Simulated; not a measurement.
# Os4Gd2, r2SCAN: a self-consistent calculation at fixed positions

Program: an electronic-structure code (development build), plane waves with its own PAW datasets. The cell is a known structure type with other elements put in, at an estimated volume. It was generated, and needn't be a real material.

## Input

Lengths are in Å, energies in eV and positions fractional. Keys for the starting density, mixing and convergence are left out.

```yaml
crystal:
  lattice:
    - [0.0, 3.80197991, 3.80197991]
    - [3.80197991, 0.0, 3.80197991]
    - [3.80197991, 3.80197991, 0.0]
  atoms:
    - { symbol: Os, position: [0.625, 0.625, 0.625] }
    - { symbol: Os, position: [0.125, 0.625, 0.625] }
    - { symbol: Os, position: [0.625, 0.625, 0.125] }
    - { symbol: Os, position: [0.625, 0.125, 0.625] }
    - { symbol: Gd, position: [0.0, 0.0, 0.0] }
    - { symbol: Gd, position: [0.25, 0.25, 0.25] }
kpoints:
  mp_grid: { grid: [4, 4, 4], shift: [0.0, 0.0, 0.0] }
magnetization:
  spin_polarized: false
scf:
  occupations: { method: fermi_dirac }
  lower_state_search: standard
hamiltonian:
  pseudopotentials: { kind: paw }
  xc: r2scan
basis:
  ecutwfc: 500
```

## Result

- Free energy: -64267.9148 eV per cell, -10711.3191 eV per atom (its zero depends on the PAW datasets)
- Energy extrapolated to zero smearing: -64267.7191 eV per cell
- Valence electrons: 100
- k-points at the start of the run: 36 (the crystal's symmetry wasn't imposed)
- Spin: not polarised

Electrons near each atom are the smooth valence density's integral over a sphere (radii in Å: Os 1.40, Gd 1.40). The spheres may overlap, only waves up to 11 Å⁻¹ are summed, and the values aren't ionic charges.

| Atom | Electrons |
|---|---|
| Os 1 | 14.96 |
| Os 2 | 14.96 |
| Os 3 | 14.96 |
| Os 4 | 14.96 |
| Gd 5 | 15.96 |
| Gd 6 | 15.96 |

Long-wave Fourier components of the smooth valence density, as the integral over the cell of the density times exp(-iG·r), in electrons:

| h k l | d, Å | Re | Im |
|---|---|---|---|
| 0 0 1 | 4.390 | -3.56 | 3.56 |
| 0 1 0 | 4.390 | -3.56 | 3.56 |
| 1 0 0 | 4.390 | -3.56 | 3.56 |
| 1 1 1 | 4.390 | -3.56 | -3.56 |
| 1 2 1 | 2.688 | 18.8 | 0.00 |
| 2 1 1 | 2.688 | 18.8 | 0.00 |
| 0 1 -1 | 2.688 | 18.8 | 0.00 |
| 1 0 -1 | 2.688 | 18.8 | 0.00 |
| 1 1 2 | 2.688 | 18.8 | 0.00 |
| 1 -1 0 | 2.688 | 18.8 | 0.00 |
| 0 1 2 | 2.293 | 17.1 | 17.1 |
| 0 2 1 | 2.293 | 17.1 | 17.1 |
| 1 0 2 | 2.293 | 17.1 | 17.1 |
| 1 1 -1 | 2.293 | 17.1 | -17.1 |

This state isn't known to be the ground state. Spin polarisation was switched off, and a magnetic state may lie much lower.
